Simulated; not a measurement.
# S4Cu2Ir2, r2SCAN +U: a self-consistent calculation at fixed positions

Program: an electronic-structure code (development build), plane waves with its own PAW datasets. The cell is a known structure type with other elements put in, then strained and with its atoms displaced. It was generated, and needn't be a real material.

## Input

Lengths are in Å, energies in eV and positions fractional. Keys for the starting density, mixing and convergence are left out.

```yaml
crystal:
  lattice:
    - [3.992505, 0.032839, -0.031936]
    - [0.032839, 3.961864, 0.020853]
    - [-0.06411, 0.041862, 8.081786]
  atoms:
    - { symbol: S, position: [0.744607, 0.239383, 0.503112] }
    - { symbol: S, position: [0.253492, 0.755074, 0.505399] }
    - { symbol: S, position: [0.256825, 0.245561, 0.140908] }
    - { symbol: S, position: [0.743641, 0.74914, 0.844686] }
    - { symbol: Cu, position: [0.242344, 0.259519, 0.806848] }
    - { symbol: Cu, position: [0.735451, 0.74647, 0.19882] }
    - { symbol: Ir, position: [0.237648, 0.252523, 0.409916] }
    - { symbol: Ir, position: [0.758486, 0.725885, 0.584567] }
kpoints:
  mp_grid: { grid: [5, 5, 3], shift: [0.0, 0.0, 0.0] }
magnetization:
  spin_polarized: true
scf:
  occupations: { method: gaussian, width: 0.1366 }
hamiltonian:
  pseudopotentials: { kind: paw }
  xc: r2scan
  hubbard:
    projectors: all-electron-ortho-atomic
    sites:
      - { species: Cu, l: d, u_eff: 5.85 }
      - { species: Ir, l: d, u_eff: 2.9 }
    double_counting: amf
basis:
  ecutwfc: 500
```

## Result

- Free energy: -40776.3627 eV per cell, -5097.0453 eV per atom (its zero depends on the PAW datasets)
- Energy extrapolated to zero smearing: -40776.3361 eV per cell
- Valence electrons: 96
- k-points at the start of the run: 38
- Spin: collinear, with every site's spin moment under 0.01 μB

Electrons near each atom are the smooth valence density's integral over a sphere (radii in Å: S 1.32, Cu 1.40, Ir 1.40). The spheres may overlap, only waves up to 11 Å⁻¹ are summed, and the values aren't ionic charges.

| Atom | Electrons |
|---|---|
| S 1 | 6.94 |
| S 2 | 6.91 |
| S 3 | 5.41 |
| S 4 | 5.49 |
| Cu 5 | 17.99 |
| Cu 6 | 17.96 |
| Ir 7 | 17.26 |
| Ir 8 | 17.50 |

Long-wave Fourier components of the smooth valence density, as its integral over the cell times exp(-iG·r), in electrons:

| h k l | d, Å | Re | Im |
|---|---|---|---|
| 0 0 1 | 8.081 | -18.7 | -0.11 |
| 0 0 2 | 4.040 | -8.40 | 0.67 |
| 1 0 0 | 3.992 | 0.39 | -0.07 |
| 0 1 0 | 3.961 | -2.92 | -0.15 |
| 1 0 -1 | 3.602 | -13.4 | -2.89 |
| 0 1 1 | 3.572 | 12.9 | -2.27 |
| 1 0 1 | 3.556 | 10.6 | 0.90 |
| 0 1 -1 | 3.542 | -11.1 | 0.57 |
| 1 0 -2 | 2.863 | -29.1 | -1.94 |
| 0 1 2 | 2.844 | 30.5 | 0.10 |
| 1 1 0 | 2.835 | -46.9 | -2.93 |
| 1 0 2 | 2.817 | 30.9 | 1.02 |
| 0 1 -2 | 2.814 | -29.6 | -1.22 |
| 1 -1 0 | 2.789 | 46.1 | 1.45 |

This state isn't known to be the ground state.
